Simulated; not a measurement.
# Si8Os6Sc2, r2SCAN: a self-consistent calculation at fixed positions

Program: an electronic-structure code (development build), plane waves with its own PAW datasets. The cell is a known structure type with other elements put in, at an estimated volume. It was generated, and needn't be a real material.

## Input

Lengths are in Å, energies in eV and positions fractional. Keys for the starting density, mixing and convergence are left out.

```yaml
crystal:
  lattice:
    - [3.302844, 0.0, 0.0]
    - [1.651422, -6.603336, 0.0]
    - [0.0, 0.0, -10.992313]
  atoms:
    - { symbol: Si, position: [0.646, 0.708, 0.75] }
    - { symbol: Si, position: [0.354, 0.292, 0.25] }
    - { symbol: Os, position: [0.2014, 0.5972, 0.3918] }
    - { symbol: Os, position: [0.7986, 0.4028, 0.8918] }
    - { symbol: Os, position: [0.7986, 0.4028, 0.6082] }
    - { symbol: Os, position: [0.2014, 0.5972, 0.1082] }
    - { symbol: Si, position: [0.368, 0.264, 0.75] }
    - { symbol: Si, position: [0.632, 0.736, 0.25] }
    - { symbol: Sc, position: [0.5, 0.0, 0.0] }
    - { symbol: Sc, position: [0.5, 0.0, 0.5] }
    - { symbol: Si, position: [0.153, 0.694, 0.892] }
    - { symbol: Si, position: [0.847, 0.306, 0.392] }
    - { symbol: Si, position: [0.847, 0.306, 0.108] }
    - { symbol: Si, position: [0.153, 0.694, 0.608] }
    - { symbol: Os, position: [0.0106, 0.9788, 0.75] }
    - { symbol: Os, position: [0.9894, 0.0212, 0.25] }
kpoints:
  mp_grid: { grid: [6, 3, 2], shift: [0.5, 0.5, 0.5] }
magnetization:
  spin_polarized: false
scf:
  occupations: { method: fermi_dirac }
  lower_state_search: "off"
hamiltonian:
  pseudopotentials: { kind: paw }
  xc: r2scan
basis:
  ecutwfc: 500
```

## Result

- Free energy: -77781.6571 eV per cell, -4861.3536 eV per atom (its zero depends on the PAW datasets)
- Energy extrapolated to zero smearing: -77781.3988 eV per cell
- Valence electrons: 150
- k-points at the start of the run: 9
- Spin: not polarised

Electrons near each atom are the smooth valence density's integral over a sphere (radii in Å: Si 1.40, Os 1.40, Sc 1.40). The spheres may overlap, only waves up to 11 Å⁻¹ are summed, and the values aren't ionic charges.

| Atom | Electrons |
|---|---|
| Si 1 | 4.48 |
| Si 2 | 4.48 |
| Os 3 | 15.05 |
| Os 4 | 15.05 |
| Os 5 | 15.05 |
| Os 6 | 15.05 |
| Si 7 | 4.03 |
| Si 8 | 4.03 |
| Sc 9 | 9.43 |
| Sc 10 | 9.43 |
| Si 11 | 4.13 |
| Si 12 | 4.13 |
| Si 13 | 4.13 |
| Si 14 | 4.13 |
| Os 15 | 15.16 |
| Os 16 | 15.16 |

Long-wave Fourier components of the smooth valence density, as its integral over the cell times exp(-iG·r), in electrons:

| h k l | d, Å | Re | Im |
|---|---|---|---|
| 0 1 0 | 6.603 | -5.61 | 0.00 |
| 0 1 1 | 5.660 | 9.51 | 0.00 |
| 0 1 -1 | 5.660 | -9.51 | 0.00 |
| 0 0 2 | 5.496 | -6.20 | 0.00 |
| 0 1 2 | 4.224 | -15.0 | 0.00 |
| 0 1 -2 | 4.224 | -15.0 | 0.00 |
| 0 2 0 | 3.302 | 37.3 | 0.00 |
| 1 0 0 | 3.204 | 17.7 | 0.00 |
| 1 1 0 | 3.204 | 17.7 | 0.00 |
| 0 1 3 | 3.204 | 18.2 | 0.00 |
| 0 1 -3 | 3.204 | -18.2 | 0.00 |
| 0 2 1 | 3.162 | -25.1 | 0.00 |
| 0 2 -1 | 3.162 | 25.1 | 0.00 |
| 1 0 1 | 3.076 | -19.0 | 0.00 |

This state isn't known to be the ground state.
